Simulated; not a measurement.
# F2Na5CuSeRhO8, PBE: a self-consistent calculation at fixed positions

Program: an electronic-structure code (development build), plane waves with its own PAW datasets. The cell is a stack of two films. It was generated, and needn't be a real material.

## Input

Lengths are in Å, energies in eV and positions fractional. Keys for the starting density, mixing and convergence are left out.

```yaml
crystal:
  lattice:
    - [4.667444, 0.039419, -0.058935]
    - [-0.025562, -4.692595, 0.035134]
    - [-0.174439, -0.103901, 14.039464]
  atoms:
    - { symbol: F, position: [0.093895, 0.216891, 0.370716] }
    - { symbol: F, position: [0.098783, 0.220801, 0.100311] }
    - { symbol: Na, position: [0.10028, 0.713451, 0.399869] }
    - { symbol: Na, position: [0.597315, 0.215994, 0.398616] }
    - { symbol: Na, position: [0.10118, 0.72258, 0.073267] }
    - { symbol: Na, position: [0.604014, 0.217025, 0.0726] }
    - { symbol: Cu, position: [0.099681, 0.209411, 0.237512] }
    - { symbol: Na, position: [0.100981, 0.225597, 0.542171] }
    - { symbol: Se, position: [0.597726, 0.713724, 0.544132] }
    - { symbol: Rh, position: [0.769621, 0.483512, 0.849624] }
    - { symbol: O, position: [0.914954, 0.20843, 0.926479] }
    - { symbol: O, position: [0.621999, 0.752189, 0.774384] }
    - { symbol: O, position: [0.214309, 0.948461, 0.712106] }
    - { symbol: O, position: [0.105524, 0.804411, 0.663233] }
    - { symbol: O, position: [0.923696, 0.321754, 0.748626] }
    - { symbol: O, position: [0.604746, 0.63582, 0.948879] }
    - { symbol: O, position: [0.069729, 0.68386, 0.864753] }
    - { symbol: O, position: [0.448441, 0.263771, 0.833251] }
kpoints:
  mp_grid: { grid: [4, 4, 2], shift: [0.0, 0.0, 0.5] }
magnetization:
  spin_polarized: false
scf:
  occupations: { method: fermi_dirac }
  lower_state_search: "off"
hamiltonian:
  pseudopotentials: { kind: paw }
  xc: pbe
basis:
  ecutwfc: 420
```

## Result

- Free energy: -32064.6219 eV per cell, -1781.3679 eV per atom (its zero depends on the PAW datasets)
- Energy extrapolated to zero smearing: -32064.4133 eV per cell
- Valence electrons: 159
- k-points at the start of the run: 16
- Spin: not polarised

Electrons near each atom are the smooth valence density's integral over a sphere (radii in Å: F 0.96, Na 1.40, Cu 1.40, Se 1.40, Rh 1.40, O 0.95). The spheres may overlap, only waves up to 11 Å⁻¹ are summed, and the values aren't ionic charges.

| Atom | Electrons |
|---|---|
| F 1 | 6.72 |
| F 2 | 6.68 |
| Na 3 | 8.30 |
| Na 4 | 8.30 |
| Na 5 | 8.18 |
| Na 6 | 8.23 |
| Cu 7 | 18.64 |
| Na 8 | 8.19 |
| Se 9 | 14.86 |
| Rh 10 | 19.06 |
| O 11 | 5.55 |
| O 12 | 5.53 |
| O 13 | 6.30 |
| O 14 | 6.36 |
| O 15 | 5.53 |
| O 16 | 5.63 |
| O 17 | 5.62 |
| O 18 | 5.46 |

Long-wave Fourier components of the smooth valence density, as its integral over the cell times exp(-iG·r), in electrons:

| h k l | d, Å | Re | Im |
|---|---|---|---|
| 0 0 1 | 14.035 | 4.26 | 10.9 |
| 0 0 2 | 7.018 | -0.11 | 15.5 |
| 0 1 0 | 4.692 | -8.80 | -19.0 |
| 0 0 3 | 4.678 | -19.9 | -4.69 |
| 1 0 0 | 4.666 | 26.9 | -0.37 |
| 0 1 1 | 4.470 | -39.5 | -26.0 |
| 1 0 -1 | 4.461 | 28.7 | 24.8 |
| 0 1 -1 | 4.430 | 17.9 | 5.05 |
| 1 0 1 | 4.395 | -18.4 | -5.12 |
| 1 0 -2 | 3.931 | -0.91 | 13.7 |
| 0 1 2 | 3.927 | 0.99 | -1.02 |
| 0 1 -2 | 3.874 | -11.7 | 34.9 |
| 1 0 2 | 3.842 | -35.3 | 10.3 |
| 0 0 4 | 3.509 | -9.41 | -19.4 |

This state isn't known to be the ground state.
